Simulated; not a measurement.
# Cu2N2, revPBE with spin-orbit coupling: a self-consistent calculation at fixed positions

Program: an electronic-structure code (development build), plane waves with its own PAW datasets. The cell is a known structure type with other elements put in, at an estimated volume. It was generated, and needn't be a real material.

## Input

Lengths are in Å, energies in eV and positions fractional. Keys for the starting density, mixing and convergence are left out.

```yaml
crystal:
  lattice:
    - [2.37322125, 1.73422455, 0.0]
    - [2.37322125, -1.73422455, 0.0]
    - [0.86141741, 0.0, -5.12562444]
  atoms:
    - { symbol: Cu, position: [0.5, 0.0, 0.0], spin: 1, spin_axis: [0.16574, 0.0, -0.98617] }
    - { symbol: Cu, position: [0.0, 0.5, 0.5], spin: 1, spin_axis: [0.16574, 0.0, -0.98617] }
    - { symbol: "N", position: [0.4184, 0.5816, 0.75] }
    - { symbol: "N", position: [0.5816, 0.4184, 0.25] }
kpoints:
  mp_grid: { grid: [6, 6, 4], shift: [0.5, 0.5, 0.5] }
magnetization:
  noncollinear: true
  spin_orbit: true
scf:
  occupations: { method: fermi_dirac }
hamiltonian:
  pseudopotentials: { kind: paw_fr }
  xc: revpbe
basis:
  ecutwfc: 420
```

## Result

- Free energy: -14024.9437 eV per cell, -3506.2359 eV per atom (its zero depends on the PAW datasets)
- Energy extrapolated to zero smearing: -14024.9089 eV per cell
- Valence electrons: 48
- k-points at the start of the run: 42
- Spin: spinor wavefunctions, with every site's spin moment under 0.01 μB

Electrons near each atom are the smooth valence density's integral over a sphere (radii in Å: Cu 1.40, N 1.02). The spheres may overlap, only waves up to 11 Å⁻¹ are summed, and the values aren't ionic charges.

| Atom | Electrons |
|---|---|
| Cu 1 | 19.04 |
| Cu 2 | 19.04 |
| N 3 | 4.73 |
| N 4 | 4.73 |

Long-wave Fourier components of the smooth valence density, as its integral over the cell times exp(-iG·r), in electrons:

| h k l | d, Å | Re | Im |
|---|---|---|---|
| 0 1 0 | 2.787 | -5.45 | 0.00 |
| 1 0 0 | 2.787 | -5.45 | 0.00 |
| 0 0 2 | 2.563 | 20.9 | 0.00 |
| 0 1 1 | 2.556 | 23.9 | 0.00 |
| 1 0 1 | 2.556 | -23.9 | 0.00 |
| 0 1 -1 | 2.353 | 27.9 | 0.00 |
| 1 0 -1 | 2.353 | -27.9 | 0.00 |
| 1 1 0 | 2.340 | -20.2 | 0.00 |
| 0 1 2 | 1.987 | 3.48 | 0.00 |
| 1 0 2 | 1.987 | 3.48 | 0.00 |
| 1 1 2 | 1.891 | -25.3 | 0.00 |
| 0 1 -2 | 1.800 | 2.84 | 0.00 |
| 1 0 -2 | 1.800 | 2.84 | 0.00 |
| 1 -1 0 | 1.734 | -18.5 | 0.00 |

This state isn't known to be the ground state.
